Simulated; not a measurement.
# Te, B3LYP: a self-consistent calculation at fixed positions

Program: an electronic-structure code (development build), plane waves with its own PAW datasets. The system is an isolated atom, molecule or cluster in a periodic box.

## Input

Lengths are in Å, energies in eV and positions fractional. Keys for the starting density, mixing and convergence are left out.

```yaml
crystal:
  lattice:
    - [8.379293, 0.0, 0.0]
    - [0.0, 8.559563, 0.0]
    - [0.0, 0.0, 8.738965]
  atoms:
    - { symbol: Te, position: [0.5, 0.5, 0.5], spin: 2.0 }
kpoints:
  mp_grid: { grid: [1, 1, 1], shift: [0, 0, 0] }
magnetization:
  spin_polarized: true
scf:
  occupations: { method: gaussian, width: 0.1675 }
hamiltonian:
  pseudopotentials: { kind: paw }
  xc: b3lyp
basis:
  ecutwfc: 420
```

## Result

- Free energy: -6992.9971 eV per cell, -6992.9971 eV per atom (its zero depends on the PAW datasets)
- Energy extrapolated to zero smearing: -6992.9971 eV per cell
- Valence electrons: 16
- k-points at the start of the run: 1
- Spin: collinear
- Total spin moment of the cell: about 2.0 μB

Electrons near each atom are the smooth valence density's integral over a sphere (radii in Å: Te 1.40). The spheres may overlap, only waves up to 11 Å⁻¹ are summed, and the values aren't ionic charges. The spin moments are the program's own, from other spheres that don't overlap.

| Atom | Electrons | Spin moment, μB |
|---|---|---|
| Te 1 | 13.82 | 2.00 |

Long-wave Fourier components of the smooth valence density, as its integral over the cell times exp(-iG·r), in electrons:

| h k l | d, Å | Re | Im |
|---|---|---|---|
| 0 0 1 | 8.739 | -14.8 | 0.00 |
| 0 1 0 | 8.560 | -14.7 | 0.00 |
| 1 0 0 | 8.379 | -14.7 | 0.00 |
| 0 1 1 | 6.115 | 13.6 | 0.00 |
| 0 1 -1 | 6.115 | 13.8 | 0.00 |
| 1 0 1 | 6.048 | 13.6 | 0.00 |
| 1 0 -1 | 6.048 | 13.8 | 0.00 |
| 1 1 0 | 5.988 | 13.6 | 0.00 |
| 1 -1 0 | 5.988 | 13.7 | 0.00 |
| 1 1 1 | 4.939 | -12.5 | 0.00 |
| 1 1 -1 | 4.939 | -12.8 | 0.00 |
| 1 -1 1 | 4.939 | -12.8 | 0.00 |
| 1 -1 -1 | 4.939 | -12.8 | 0.00 |
| 0 0 2 | 4.370 | 12.0 | 0.00 |

This state isn't known to be the ground state.
